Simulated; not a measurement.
# La4CuLiO8, PBE: a self-consistent calculation at fixed positions

Program: an electronic-structure code (development build), plane waves with its own PAW datasets. The cell is a slab in vacuum. It was generated, and needn't be a real material.

## Input

Lengths are in Å, energies in eV and positions fractional. Keys for the starting density, mixing and convergence are left out.

```yaml
crystal:
  lattice:
    - [7.154696, 0.0, 0.0]
    - [-2.049495, -4.792148, 0.0]
    - [0.0, 0.0, 15.838337]
  atoms:
    - { symbol: La, position: [0.726184, 0.353885, 0.291599] }
    - { symbol: La, position: [0.261002, 0.678388, 0.289195] }
    - { symbol: La, position: [0.743074, 0.896619, 0.115756] }
    - { symbol: La, position: [0.278404, 0.188775, 0.133583] }
    - { symbol: Cu, position: [0.000977, 0.02156, 0.287264] }
    - { symbol: Li, position: [0.030118, 0.519967, 0.117882] }
    - { symbol: O, position: [0.986668, 0.758787, 0.209343] }
    - { symbol: O, position: [0.984378, 0.263601, 0.045875] }
    - { symbol: O, position: [0.000445, 0.251304, 0.208361] }
    - { symbol: O, position: [0.017092, 0.792886, 0.047122] }
    - { symbol: O, position: [0.348759, 0.214179, 0.290698] }
    - { symbol: O, position: [0.625142, 0.837195, 0.294449] }
    - { symbol: O, position: [0.368001, 0.71913, 0.134759] }
    - { symbol: O, position: [0.629463, 0.325141, 0.124689] }
kpoints:
  mp_grid: { grid: [3, 4, 1], shift: [0.0, 0.5, 0.0] }
magnetization:
  spin_polarized: false
scf:
  occupations: { method: fermi_dirac }
  lower_state_search: "off"
hamiltonian:
  pseudopotentials: { kind: paw }
  xc: pbe
basis:
  ecutwfc: 420
```

## Result

- Free energy: -36378.6354 eV per cell, -2598.4740 eV per atom (its zero depends on the PAW datasets)
- Energy extrapolated to zero smearing: -36378.5131 eV per cell
- Valence electrons: 114
- k-points at the start of the run: 6
- Spin: not polarised

Electrons near each atom are the smooth valence density's integral over a sphere (radii in Å: La 1.40, Cu 1.40, Li 1.40, O 0.95). The spheres may overlap, only waves up to 11 Å⁻¹ are summed, and the values aren't ionic charges.

| Atom | Electrons |
|---|---|
| La 1 | 8.18 |
| La 2 | 8.24 |
| La 3 | 8.24 |
| La 4 | 8.26 |
| Cu 5 | 19.51 |
| Li 6 | 4.63 |
| O 7 | 5.70 |
| O 8 | 5.49 |
| O 9 | 5.78 |
| O 10 | 5.42 |
| O 11 | 5.57 |
| O 12 | 5.55 |
| O 13 | 5.57 |
| O 14 | 5.55 |

Long-wave Fourier components of the smooth valence density, as the integral over the cell of the density times exp(-iG·r), in electrons:

| h k l | d, Å | Re | Im |
|---|---|---|---|
| 0 0 1 | 15.838 | 27.2 | -90.4 |
| 0 0 2 | 7.919 | -43.3 | -21.9 |
| 1 0 0 | 6.578 | 24.3 | -0.85 |
| 1 0 1 | 6.075 | 6.10 | -16.5 |
| 1 0 -1 | 6.075 | 9.12 | 17.6 |
| 0 0 3 | 5.279 | 8.37 | 11.8 |
| 1 0 2 | 5.060 | -7.28 | 1.11 |
| 1 0 -2 | 5.060 | -6.96 | 3.95 |
| 1 -1 0 | 4.897 | 13.9 | 3.34 |
| 0 1 0 | 4.792 | 17.2 | -3.84 |
| 1 -1 1 | 4.678 | 1.58 | -12.3 |
| 1 -1 -1 | 4.678 | -3.66 | 13.5 |
| 0 1 1 | 4.587 | -4.06 | -15.8 |
| 0 1 -1 | 4.587 | 2.52 | 14.6 |

This state isn't known to be the ground state.
